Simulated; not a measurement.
# Rh3BLu, r2SCAN: a self-consistent calculation at fixed positions

Program: an electronic-structure code (development build), plane waves with its own PAW datasets. The cell is strained, with displaced atoms. It was generated, and needn't be a real material.

## Input

Lengths are in Å, energies in eV and positions fractional. Keys for the starting density, mixing and convergence are left out.

```yaml
crystal:
  lattice:
    - [4.143871, -0.053336, 0.070019]
    - [-0.053336, 4.221023, 0.010314]
    - [0.070019, 0.010314, 4.137162]
  atoms:
    - { symbol: Rh, position: [0.061171, 0.476664, 0.495713] }
    - { symbol: Rh, position: [0.54011, 0.008821, 0.504749] }
    - { symbol: Rh, position: [0.472435, 0.547471, 0.046927] }
    - { symbol: B, position: [0.511027, 0.522128, 0.497861] }
    - { symbol: Lu, position: [0.982099, 0.007984, 0.998907] }
kpoints:
  mp_grid: { grid: [4, 4, 4], shift: [0.0, 0.5, 0.5] }
magnetization:
  spin_polarized: false
scf:
  occupations: { method: fermi_dirac }
  lower_state_search: "off"
hamiltonian:
  pseudopotentials: { kind: paw }
  xc: r2scan
basis:
  ecutwfc: 500
```

## Result

- Free energy: -34149.0156 eV per cell, -6829.8031 eV per atom (its zero depends on the PAW datasets)
- Energy extrapolated to zero smearing: -34148.9617 eV per cell
- Valence electrons: 79
- k-points at the start of the run: 32
- Spin: not polarised

Electrons near each atom are the smooth valence density's integral over a sphere (radii in Å: Rh 1.40, B 1.15, Lu 1.40). The spheres may overlap, only waves up to 11 Å⁻¹ are summed, and the values aren't ionic charges.

| Atom | Electrons |
|---|---|
| Rh 1 | 16.69 |
| Rh 2 | 16.54 |
| Rh 3 | 16.69 |
| B 4 | 3.75 |
| Lu 5 | 22.99 |

Long-wave Fourier components of the smooth valence density, as its integral over the cell times exp(-iG·r), in electrons:

| h k l | d, Å | Re | Im |
|---|---|---|---|
| 0 1 0 | 4.220 | 5.58 | 0.51 |
| 1 0 0 | 4.141 | 4.38 | -1.57 |
| 0 0 1 | 4.135 | 4.31 | -3.72 |
| 1 -1 0 | 2.994 | 8.08 | 15.3 |
| 1 0 1 | 2.977 | 7.98 | 4.11 |
| 0 1 1 | 2.962 | 9.43 | 7.82 |
| 0 1 -1 | 2.945 | 7.61 | 0.36 |
| 1 1 0 | 2.918 | 8.35 | 5.16 |
| 1 0 -1 | 2.878 | 9.27 | -1.15 |
| 1 -1 1 | 2.449 | 38.7 | -2.32 |
| 1 1 1 | 2.416 | 38.3 | -7.06 |
| 1 -1 -1 | 2.402 | 35.5 | 2.19 |
| 1 1 -1 | 2.354 | 38.0 | -2.07 |
| 0 2 0 | 2.110 | 33.8 | -4.26 |

This state isn't known to be the ground state.
